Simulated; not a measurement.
# Sr2F12Pb2, PBE: a self-consistent calculation at fixed positions

Program: an electronic-structure code (development build), plane waves with its own PAW datasets. The cell is strained, with displaced atoms. It was generated, and needn't be a real material.

## Input

Lengths are in Å, energies in eV and positions fractional. Keys for the starting density, mixing and convergence are left out.

```yaml
crystal:
  lattice:
    - [5.234273, -0.03318, -0.000283]
    - [-0.03318, 5.162838, 0.149124]
    - [-0.000487, 0.256459, 8.647399]
  atoms:
    - { symbol: Sr, position: [0.012096, 0.986089, 0.001044] }
    - { symbol: Sr, position: [0.999128, 0.986867, 0.512387] }
    - { symbol: F, position: [0.170387, 0.21816, 0.237512] }
    - { symbol: F, position: [0.824981, 0.167145, 0.730592] }
    - { symbol: F, position: [0.805112, 0.798158, 0.223031] }
    - { symbol: F, position: [0.157494, 0.784713, 0.747295] }
    - { symbol: F, position: [0.792597, 0.7856, 0.743007] }
    - { symbol: F, position: [0.174438, 0.820362, 0.256773] }
    - { symbol: F, position: [0.180838, 0.219843, 0.759081] }
    - { symbol: F, position: [0.828584, 0.221067, 0.254877] }
    - { symbol: F, position: [0.005884, 0.515774, 0.503965] }
    - { symbol: F, position: [0.486297, 0.010923, 0.010954] }
    - { symbol: F, position: [0.487697, 0.505716, 0.983162] }
    - { symbol: F, position: [0.467303, 0.523437, 0.523671] }
    - { symbol: Pb, position: [0.519506, 0.544442, 0.268169] }
    - { symbol: Pb, position: [0.536237, 0.533921, 0.752854] }
kpoints:
  mp_grid: { grid: [4, 4, 2], shift: [0.5, 0.5, 0.0] }
magnetization:
  spin_polarized: false
scf:
  occupations: { method: fermi_dirac }
  lower_state_search: "off"
hamiltonian:
  pseudopotentials: { kind: paw }
  xc: pbe
basis:
  ecutwfc: 420
```

## Result

- Free energy: -40599.8796 eV per cell, -2537.4925 eV per atom (its zero depends on the PAW datasets)
- Energy extrapolated to zero smearing: -40599.7787 eV per cell
- Valence electrons: 132
- k-points at the start of the run: 16
- Spin: not polarised

Electrons near each atom are the smooth valence density's integral over a sphere (radii in Å: Sr 1.40, F 0.96, Pb 1.40). The spheres may overlap, only waves up to 11 Å⁻¹ are summed, and the values aren't ionic charges.

| Atom | Electrons |
|---|---|
| Sr 1 | 8.03 |
| Sr 2 | 8.06 |
| F 3 | 6.59 |
| F 4 | 6.67 |
| F 5 | 6.74 |
| F 6 | 6.70 |
| F 7 | 6.82 |
| F 8 | 6.66 |
| F 9 | 6.62 |
| F 10 | 6.61 |
| F 11 | 6.66 |
| F 12 | 6.64 |
| F 13 | 6.70 |
| F 14 | 6.73 |
| Pb 15 | 11.91 |
| Pb 16 | 12.31 |

Long-wave Fourier components of the smooth valence density, as its integral over the cell times exp(-iG·r), in electrons:

| h k l | d, Å | Re | Im |
|---|---|---|---|
| 0 0 1 | 8.636 | -0.79 | 2.19 |
| 1 0 0 | 5.234 | 2.95 | 1.47 |
| 0 1 0 | 5.156 | -4.80 | 7.75 |
| 0 1 1 | 4.545 | 12.9 | -3.34 |
| 1 0 1 | 4.477 | -13.4 | -1.44 |
| 1 0 -1 | 4.475 | -11.2 | -0.06 |
| 0 0 2 | 4.318 | -31.2 | -3.97 |
| 0 1 -1 | 4.317 | 14.6 | 0.16 |
| 1 -1 0 | 3.697 | 35.9 | 3.60 |
| 1 1 0 | 3.650 | 30.9 | -5.26 |
| 1 -1 -1 | 3.451 | 2.22 | -5.90 |
| 1 1 1 | 3.413 | -6.49 | -0.04 |
| 0 1 2 | 3.410 | 3.23 | -6.06 |
| 1 -1 1 | 3.348 | 1.48 | 0.48 |

This state isn't known to be the ground state.
